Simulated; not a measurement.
# SrTiO3, PBE +U: a self-consistent calculation at fixed positions

Program: an electronic-structure code (development build), plane waves with its own PAW datasets. The cell is strained, with displaced atoms. It was generated, and needn't be a real material.

## Input

Lengths are in Å, energies in eV and positions fractional. Keys for the starting density, mixing and convergence are left out.

```yaml
crystal:
  lattice:
    - [3.957801, -0.063281, 0.093522]
    - [-0.063281, 3.96242, -0.061924]
    - [0.093522, -0.061924, 3.969328]
  atoms:
    - { symbol: Sr, position: [0.006966, 0.988506, 0.987949] }
    - { symbol: Ti, position: [0.484224, 0.457594, 0.456988] }
    - { symbol: O, position: [0.99008, 0.544707, 0.514091] }
    - { symbol: O, position: [0.424377, 0.980208, 0.532675] }
    - { symbol: O, position: [0.486408, 0.511924, 0.014595] }
kpoints:
  mp_grid: { grid: [5, 5, 5], shift: [0.0, 0.5, 0.5] }
magnetization:
  spin_polarized: true
scf:
  occupations: { method: fermi_dirac, width: 0.0836 }
hamiltonian:
  pseudopotentials: { kind: paw }
  xc: pbe
  hubbard:
    projectors: all-electron-ortho-atomic
    sites: [{ species: Ti, l: d, u_eff: 2.57 }]
basis:
  ecutwfc: 420
```

## Result

- Free energy: -7751.5196 eV per cell, -1550.3039 eV per atom (its zero depends on the PAW datasets)
- Energy extrapolated to zero smearing: -7751.5196 eV per cell
- Valence electrons: 40
- k-points at the start of the run: 63
- Spin: collinear, with every site's spin moment under 0.01 μB

Electrons near each atom are the smooth valence density's integral over a sphere (radii in Å: Sr 1.40, Ti 1.40, O 0.95). The spheres may overlap, only waves up to 11 Å⁻¹ are summed, and the values aren't ionic charges.

| Atom | Electrons |
|---|---|
| Sr 1 | 8.09 |
| Ti 2 | 11.89 |
| O 3 | 5.71 |
| O 4 | 5.72 |
| O 5 | 5.75 |

Eigenvalues of the Hubbard occupation matrices (spin up; spin down):

- Ti 2 3d: 0.17 0.20 0.20 0.28 0.30; 0.17 0.20 0.20 0.28 0.30

Long-wave Fourier components of the smooth valence density, as its integral over the cell times exp(-iG·r), in electrons:

| h k l | d, Å | Re | Im |
|---|---|---|---|
| 0 0 1 | 3.965 | -7.25 | -0.79 |
| 0 1 0 | 3.959 | -7.14 | 0.66 |
| 1 0 0 | 3.953 | -6.96 | -3.62 |
| 1 0 1 | 2.867 | 6.23 | 3.97 |
| 0 1 -1 | 2.845 | 6.93 | -2.39 |
| 1 -1 0 | 2.842 | 7.14 | -3.97 |
| 0 1 1 | 2.760 | 5.38 | 3.60 |
| 1 1 0 | 2.755 | 6.92 | 1.07 |
| 1 0 -1 | 2.736 | 5.55 | -0.36 |
| 1 -1 1 | 2.372 | 8.64 | 0.99 |
| 1 1 1 | 2.275 | 8.88 | -3.03 |
| 1 -1 -1 | 2.252 | 7.60 | 6.06 |
| 1 1 -1 | 2.251 | 7.02 | 1.82 |
| 0 0 2 | 1.982 | 14.9 | 0.43 |

This state isn't known to be the ground state.
